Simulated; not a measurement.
# Br4Ge4H2, PBE with spin-orbit coupling: a self-consistent calculation at fixed positions

Program: an electronic-structure code (development build), plane waves with its own PAW datasets. The cell is a known structure type with other elements put in, then strained and with its atoms displaced. It was generated, and needn't be a real material.

## Input

Lengths are in Å, energies in eV and positions fractional. Keys for the starting density, mixing and convergence are left out.

```yaml
crystal:
  lattice:
    - [6.980606, 0.027655, -0.084606]
    - [0.027655, 7.307199, 0.025974]
    - [-0.051723, 0.015879, 4.271575]
  atoms:
    - { symbol: Br, position: [0.156412, 0.709156, 0.485166] }
    - { symbol: Br, position: [0.340643, 0.154387, 0.47517] }
    - { symbol: Br, position: [0.780641, 0.341223, 0.505901] }
    - { symbol: Br, position: [0.703037, 0.831165, 0.470911] }
    - { symbol: Ge, position: [0.627804, 0.07905, 0.009775] }
    - { symbol: Ge, position: [0.846523, 0.619853, 0.090982] }
    - { symbol: Ge, position: [0.406471, 0.840468, 0.027993] }
    - { symbol: Ge, position: [0.118286, 0.40322, 0.959803] }
    - { symbol: H, position: [0.999309, 0.985967, 0.062516] }
    - { symbol: H, position: [0.530311, 0.502313, 0.001806] }
kpoints:
  mp_grid: { grid: [3, 3, 4], shift: [0.0, 0.5, 0.0] }
magnetization:
  noncollinear: true
  spin_orbit: true
scf:
  occupations: { method: fermi_dirac, width: 0.0214 }
hamiltonian:
  pseudopotentials: { kind: paw_fr }
  xc: pbe
basis:
  ecutwfc: 420
```

## Result

- Free energy: -28342.0510 eV per cell, -2834.2051 eV per atom (its zero depends on the PAW datasets)
- Energy extrapolated to zero smearing: -28342.0498 eV per cell
- Valence electrons: 86
- k-points at the start of the run: 19
- Spin: spinor wavefunctions, with every site's spin moment under 0.01 μB

Electrons near each atom are the smooth valence density's integral over a sphere (radii in Å: Br 1.40, Ge 1.40, H 0.66). The spheres may overlap, only waves up to 11 Å⁻¹ are summed, and the values aren't ionic charges.

| Atom | Electrons |
|---|---|
| Br 1 | 6.01 |
| Br 2 | 6.01 |
| Br 3 | 6.02 |
| Br 4 | 6.15 |
| Ge 5 | 12.66 |
| Ge 6 | 12.69 |
| Ge 7 | 12.61 |
| Ge 8 | 12.42 |
| H 9 | 0.50 |
| H 10 | 0.51 |

Long-wave Fourier components of the smooth valence density, as its integral over the cell times exp(-iG·r), in electrons:

| h k l | d, Å | Re | Im |
|---|---|---|---|
| 0 1 0 | 7.307 | -0.13 | 7.25 |
| 1 0 0 | 6.979 | -3.28 | 5.69 |
| 1 1 0 | 5.067 | -27.4 | -0.25 |
| 1 -1 0 | 5.027 | -25.1 | 3.33 |
| 0 0 1 | 4.271 | 26.5 | -7.99 |
| 0 1 1 | 3.699 | 6.34 | 3.03 |
| 1 0 -1 | 3.683 | -8.80 | 0.75 |
| 0 1 -1 | 3.675 | -8.17 | 4.07 |
| 0 2 0 | 3.653 | -0.88 | 1.36 |
| 1 0 1 | 3.604 | 2.47 | 2.22 |
| 2 0 0 | 3.490 | -6.65 | -2.30 |
| 1 -1 -1 | 3.292 | -8.51 | 10.8 |
| 1 1 -1 | 3.286 | -15.0 | -5.17 |
| 1 2 0 | 3.247 | 18.0 | 5.09 |

This state isn't known to be the ground state.
